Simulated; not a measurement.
# K4F12Rh2Na2, a composed functional +U: a self-consistent calculation at fixed positions

Program: an electronic-structure code (development build), plane waves with its own PAW datasets. The cell is strained, with displaced atoms. It was generated, and needn't be a real material.

## Input

Lengths are in Å, energies in eV and positions fractional. Keys for the starting density, mixing and convergence are left out.

```yaml
crystal:
  lattice:
    - [-4.174546, -0.038847, 4.100011]
    - [4.239171, -0.036265, 4.164636]
    - [0.002582, 8.258794, -0.075112]
  atoms:
    - { symbol: K, position: [0.996597, 0.49024, 0.251861] }
    - { symbol: K, position: [0.48629, 0.012131, 0.746397] }
    - { symbol: K, position: [0.010891, 0.522794, 0.757013] }
    - { symbol: K, position: [0.525066, 0.009874, 0.255696] }
    - { symbol: F, position: [0.281665, 0.693468, 0.5033] }
    - { symbol: F, position: [0.779917, 0.220342, 0.987002] }
    - { symbol: F, position: [0.985668, 0.974508, 0.227515] }
    - { symbol: F, position: [0.487065, 0.501179, 0.735999] }
    - { symbol: F, position: [0.242571, 0.756753, 0.008841] }
    - { symbol: F, position: [0.732747, 0.243987, 0.506468] }
    - { symbol: F, position: [0.999844, 0.957234, 0.733705] }
    - { symbol: F, position: [0.511772, 0.520597, 0.262152] }
    - { symbol: F, position: [0.230947, 0.245622, 0.015573] }
    - { symbol: F, position: [0.737407, 0.743149, 0.512959] }
    - { symbol: F, position: [0.222877, 0.225141, 0.49142] }
    - { symbol: F, position: [0.741684, 0.76111, 0.013526] }
    - { symbol: Rh, position: [0.015189, 0.960172, 0.027507], spin: 1.0 }
    - { symbol: Rh, position: [0.488615, 0.483183, 0.486439], spin: 1.0 }
    - { symbol: Na, position: [0.002219, 0.030712, 0.478387] }
    - { symbol: Na, position: [0.479926, 0.474043, 0.989509] }
kpoints:
  mp_grid: { grid: [3, 3, 2], shift: [0.5, 0.0, 0.0] }
magnetization:
  spin_polarized: true
scf:
  occupations: { method: fermi_dirac }
hamiltonian:
  pseudopotentials: { kind: paw }
  xc: { exchange: { slater: 0.71, rpbe: 0.29 }, correlation: pbesol }
  hubbard:
    projectors: all-electron-ortho-atomic
    sites: [{ species: Rh, l: d, u_eff: 2.88 }]
basis:
  ecutwfc: 420
```

## Result

- Free energy: -31033.3308 eV per cell, -1551.6665 eV per atom (its zero depends on the PAW datasets)
- Energy extrapolated to zero smearing: -31033.3308 eV per cell
- Valence electrons: 172
- k-points at the start of the run: 10
- Spin: collinear, with every site's spin moment under 0.01 μB

Electrons near each atom are the smooth valence density's integral over a sphere (radii in Å: K 1.40, F 0.96, Rh 1.40, Na 1.40). The spheres may overlap, only waves up to 11 Å⁻¹ are summed, and the values aren't ionic charges.

| Atom | Electrons |
|---|---|
| K 1 | 7.81 |
| K 2 | 7.81 |
| K 3 | 7.82 |
| K 4 | 7.82 |
| F 5 | 6.80 |
| F 6 | 6.64 |
| F 7 | 6.93 |
| F 8 | 6.67 |
| F 9 | 6.76 |
| F 10 | 6.69 |
| F 11 | 6.63 |
| F 12 | 6.73 |
| F 13 | 6.67 |
| F 14 | 6.62 |
| F 15 | 6.70 |
| F 16 | 6.67 |
| Rh 17 | 17.36 |
| Rh 18 | 16.91 |
| Na 19 | 9.47 |
| Na 20 | 8.73 |

Long-wave Fourier components of the smooth valence density, as its integral over the cell times exp(-iG·r), in electrons:

| h k l | d, Å | Re | Im |
|---|---|---|---|
| 0 0 1 | 8.258 | -1.29 | -4.84 |
| 0 1 0 | 5.941 | 0.24 | 2.21 |
| 1 0 0 | 5.850 | 0.73 | -2.62 |
| 0 1 -1 | 4.852 | 16.5 | 8.13 |
| 1 0 -1 | 4.804 | 15.3 | 1.37 |
| 0 1 1 | 4.795 | 14.7 | 2.68 |
| 1 0 1 | 4.744 | 18.5 | -4.06 |
| 1 -1 0 | 4.207 | 40.5 | 0.61 |
| 1 1 0 | 4.131 | 39.2 | 7.73 |
| 0 0 2 | 4.129 | 38.8 | -4.53 |
| 1 -1 -1 | 3.749 | -4.33 | -0.30 |
| 1 -1 1 | 3.747 | 0.66 | -10.2 |
| 1 1 -1 | 3.722 | 1.24 | 5.39 |
| 1 1 1 | 3.668 | -3.13 | 1.48 |

This state isn't known to be the ground state.
